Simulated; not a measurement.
# Co2As2, PBE +U: a self-consistent calculation at fixed positions

Program: an electronic-structure code (development build), plane waves with its own PAW datasets. The cell is a known structure type with other elements put in, at an estimated volume. It was generated, and needn't be a real material.

## Input

Lengths are in Å, energies in eV and positions fractional. Keys for the starting density, mixing and convergence are left out.

```yaml
crystal:
  lattice:
    - [5.05168912, 2.52584456, 2.52584456]
    - [2.52584456, 5.05168912, 2.52584456]
    - [2.52584456, 2.52584456, 5.05168912]
  symmetry: { detect: false, time_reversal: true }
  atoms:
    - { symbol: Co, position: [0.0, 0.0, 0.0], spin: 4.0 }
    - { symbol: Co, position: [0.5, 0.5, 0.5], spin: 4.0 }
    - { symbol: As, position: [0.25, 0.25, 0.25] }
    - { symbol: As, position: [0.75, 0.75, 0.75] }
kpoints:
  mp_grid: { grid: [6, 6, 6], shift: [0.5, 0.5, 0.5] }
magnetization:
  spin_polarized: true
scf:
  occupations: { method: gaussian, width: 0.0515 }
hamiltonian:
  pseudopotentials: { kind: paw }
  xc: pbe
  hubbard:
    projectors: all-electron-ortho-atomic
    sites: [{ species: Co, l: d, u_eff: 4.03 }]
basis:
  ecutwfc: 420
```

## Result

- Free energy: -19959.5397 eV per cell, -4989.8849 eV per atom (its zero depends on the PAW datasets)
- Energy extrapolated to zero smearing: -19959.5385 eV per cell
- Valence electrons: 64
- k-points at the start of the run: 108
- Spin: collinear
- Total spin moment of the cell: about 3.4 μB

Electrons near each atom are the smooth valence density's integral over a sphere (radii in Å: Co 1.39, As 1.40). The spheres may overlap, only waves up to 11 Å⁻¹ are summed, and the values aren't ionic charges. The spin moments are the program's own, from other spheres that don't overlap.

| Atom | Electrons | Spin moment, μB |
|---|---|---|
| Co 1 | 16.53 | 1.82 |
| Co 2 | 16.53 | 1.82 |
| As 3 | 14.15 | -0.12 |
| As 4 | 14.15 | -0.12 |

Long-wave Fourier components of the smooth valence density, as the integral over the cell of the density times exp(-iG·r), in electrons:

| h k l | d, Å | Re | Im |
|---|---|---|---|
| 0 1 0 | 3.046 | 0.03 | 0.00 |
| 1 0 0 | 3.046 | -0.03 | 0.00 |
| 0 1 1 | 2.917 | 5.08 | 0.00 |
| 1 0 1 | 2.917 | 5.08 | 0.00 |
| 1 1 0 | 2.917 | 5.09 | 0.00 |
| 2 2 2 | 2.917 | 5.09 | 0.00 |
| 2 1 1 | 2.526 | 40.4 | 0.00 |
| 1 1 2 | 2.526 | 40.5 | 0.00 |
| 1 2 1 | 2.526 | 40.4 | 0.00 |
| 2 1 2 | 2.318 | -0.05 | 0.00 |
| 1 2 2 | 2.318 | 0.05 | 0.00 |
| 3 2 2 | 1.944 | -0.14 | 0.00 |
| 2 3 2 | 1.944 | 0.14 | 0.00 |
| 3 2 3 | 1.786 | 29.9 | 0.00 |

This state isn't known to be the ground state.
